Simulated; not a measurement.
# WSr2O6Co, r2SCAN +U: a self-consistent calculation at fixed positions

Program: an electronic-structure code (development build), plane waves with its own PAW datasets. The cell is a slab in vacuum. It was generated, and needn't be a real material.

## Input

Lengths are in Å, energies in eV and positions fractional. Keys for the starting density, mixing and convergence are left out.

```yaml
crystal:
  lattice:
    - [5.545589, 0.0, 0.0]
    - [0.489794, -5.58096, 0.0]
    - [0.0, 0.0, 19.32169661]
  atoms:
    - { symbol: W, position: [0.821768, 0.899865, 0.45880178] }
    - { symbol: Sr, position: [0.348004, 0.878959, 0.56008004] }
    - { symbol: Sr, position: [0.797272, 0.349146, 0.5580306] }
    - { symbol: O, position: [0.134401, 0.606953, 0.44339582] }
    - { symbol: O, position: [0.831733, 0.859844, 0.55172885] }
    - { symbol: O, position: [0.606693, 0.151326, 0.43991996] }
    - { symbol: O, position: [0.366032, 0.400226, 0.54983106] }
    - { symbol: O, position: [0.091734, 0.124157, 0.44706784] }
    - { symbol: O, position: [0.602944, 0.656168, 0.46147484] }
    - { symbol: Co, position: [0.321432, 0.393337, 0.47197092] }
kpoints:
  mp_grid: { grid: [3, 3, 1], shift: [0.5, 0.0, 0.0] }
magnetization:
  spin_polarized: false
scf:
  occupations: { method: gaussian, width: 0.0457 }
  lower_state_search: "off"
hamiltonian:
  pseudopotentials: { kind: paw }
  xc: r2scan
  hubbard:
    projectors: all-electron-ortho-atomic
    sites:
      - { species: Co, l: d, u_eff: 1.03 }
      - { species: W, l: d, u_eff: 1.83 }
efield:
  axis: 3
  dipole_correction: true
basis:
  ecutwfc: 500
```

## Result

- Free energy: -26047.1561 eV per cell, -2604.7156 eV per atom (its zero depends on the PAW datasets)
- Energy extrapolated to zero smearing: -26047.1534 eV per cell
- Valence electrons: 87
- k-points at the start of the run: 5
- Spin: not polarised

Electrons near each atom are the smooth valence density's integral over a sphere (radii in Å: W 1.40, Sr 1.40, O 0.95, Co 1.39). The spheres may overlap, only waves up to 11 Å⁻¹ are summed, and the values aren't ionic charges.

| Atom | Electrons |
|---|---|
| W 1 | 13.23 |
| Sr 2 | 7.98 |
| Sr 3 | 8.04 |
| O 4 | 5.76 |
| O 5 | 5.79 |
| O 6 | 5.75 |
| O 7 | 5.95 |
| O 8 | 5.60 |
| O 9 | 5.70 |
| Co 10 | 18.87 |

Eigenvalues of the Hubbard occupation matrices (for one spin):

- W 1 5d: 0.34 0.35 0.39 0.40 0.44
- Co 10 3d: 0.36 0.42 0.95 0.97 0.97

Long-wave Fourier components of the smooth valence density, as its integral over the cell times exp(-iG·r), in electrons:

| h k l | d, Å | Re | Im |
|---|---|---|---|
| 0 0 1 | 19.322 | -81.9 | -3.45 |
| 0 0 2 | 9.661 | 67.8 | 7.32 |
| 0 0 3 | 6.441 | -48.3 | -11.3 |
| 0 1 0 | 5.581 | -3.38 | -3.27 |
| 1 0 0 | 5.524 | -5.37 | -2.64 |
| 0 1 1 | 5.362 | 2.87 | 3.00 |
| 0 1 -1 | 5.362 | 4.44 | 3.38 |
| 1 0 1 | 5.311 | 4.37 | 1.53 |
| 1 0 -1 | 5.311 | 6.14 | 4.04 |
| 0 1 2 | 4.832 | -2.91 | -2.72 |
| 0 1 -2 | 4.832 | -5.83 | -3.15 |
| 0 0 4 | 4.830 | 26.7 | 14.7 |
| 1 0 2 | 4.796 | -3.17 | -1.02 |
| 1 0 -2 | 4.796 | -6.70 | -5.32 |

This state isn't known to be the ground state.
